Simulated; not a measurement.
# AsNb4Se8, PBE: a self-consistent calculation at fixed positions

Program: an electronic-structure code (development build), plane waves with its own PAW datasets. The cell is a known structure type with other elements put in, at an estimated volume. It was generated, and needn't be a real material.

## Input

Lengths are in Å, energies in eV and positions fractional. Keys for the starting density, mixing and convergence are left out.

```yaml
crystal:
  lattice:
    - [0.0, 5.314537, 5.314537]
    - [5.314537, 0.0, 5.314537]
    - [5.314537, 5.314537, 0.0]
  atoms:
    - { symbol: As, position: [0.0, 0.0, 0.0] }
    - { symbol: Nb, position: [0.60535, 0.60535, 0.60535] }
    - { symbol: Nb, position: [0.18395, 0.60535, 0.60535] }
    - { symbol: Nb, position: [0.60535, 0.60535, 0.18395] }
    - { symbol: Nb, position: [0.60535, 0.18395, 0.60535] }
    - { symbol: Se, position: [0.36717, 0.36717, 0.36717] }
    - { symbol: Se, position: [0.89849, 0.36717, 0.36717] }
    - { symbol: Se, position: [0.36717, 0.36717, 0.89849] }
    - { symbol: Se, position: [0.36717, 0.89849, 0.36717] }
    - { symbol: Se, position: [0.86705, 0.86705, 0.86705] }
    - { symbol: Se, position: [0.39885, 0.86705, 0.86705] }
    - { symbol: Se, position: [0.86705, 0.86705, 0.39885] }
    - { symbol: Se, position: [0.86705, 0.39885, 0.86705] }
kpoints:
  mp_grid: { grid: [3, 3, 3], shift: [0.0, 0.0, 0.0] }
magnetization:
  spin_polarized: false
scf:
  occupations: { method: fermi_dirac }
  lower_state_search: "off"
hamiltonian:
  pseudopotentials: { kind: paw }
  xc: pbe
basis:
  ecutwfc: 420
```

## Result

- Free energy: -66826.5759 eV per cell, -5140.5058 eV per atom (its zero depends on the PAW datasets)
- Energy extrapolated to zero smearing: -66826.4398 eV per cell
- Valence electrons: 195
- k-points at the start of the run: 4
- Spin: not polarised

Electrons near each atom are the smooth valence density's integral over a sphere (radii in Å: As 1.40, Nb 1.40, Se 1.40). The spheres may overlap, only waves up to 11 Å⁻¹ are summed, and the values aren't ionic charges.

| Atom | Electrons |
|---|---|
| As 1 | 14.05 |
| Nb 2 | 11.27 |
| Nb 3 | 11.27 |
| Nb 4 | 11.27 |
| Nb 5 | 11.27 |
| Se 6 | 15.17 |
| Se 7 | 15.17 |
| Se 8 | 15.17 |
| Se 9 | 15.17 |
| Se 10 | 15.08 |
| Se 11 | 15.08 |
| Se 12 | 15.08 |
| Se 13 | 15.08 |

Long-wave Fourier components of the smooth valence density, as its integral over the cell times exp(-iG·r), in electrons:

| h k l | d, Å | Re | Im |
|---|---|---|---|
| 0 0 1 | 6.137 | -8.15 | 10.0 |
| 0 1 0 | 6.137 | -8.15 | 10.0 |
| 1 0 0 | 6.137 | -8.15 | 10.0 |
| 1 1 1 | 6.137 | -8.15 | -10.0 |
| 0 1 1 | 5.314 | 11.9 | 0.00 |
| 1 0 1 | 5.314 | 11.9 | 0.00 |
| 1 1 0 | 5.314 | 11.9 | 0.00 |
| 0 1 -1 | 3.758 | 14.2 | 0.00 |
| 1 0 -1 | 3.758 | 14.2 | 0.00 |
| 1 1 2 | 3.758 | 14.2 | 0.00 |
| 1 2 1 | 3.758 | 14.2 | 0.00 |
| 1 -1 0 | 3.758 | 14.2 | 0.00 |
| 2 1 1 | 3.758 | 14.2 | 0.00 |
| 0 1 2 | 3.205 | 17.6 | 9.93 |

This state isn't known to be the ground state.
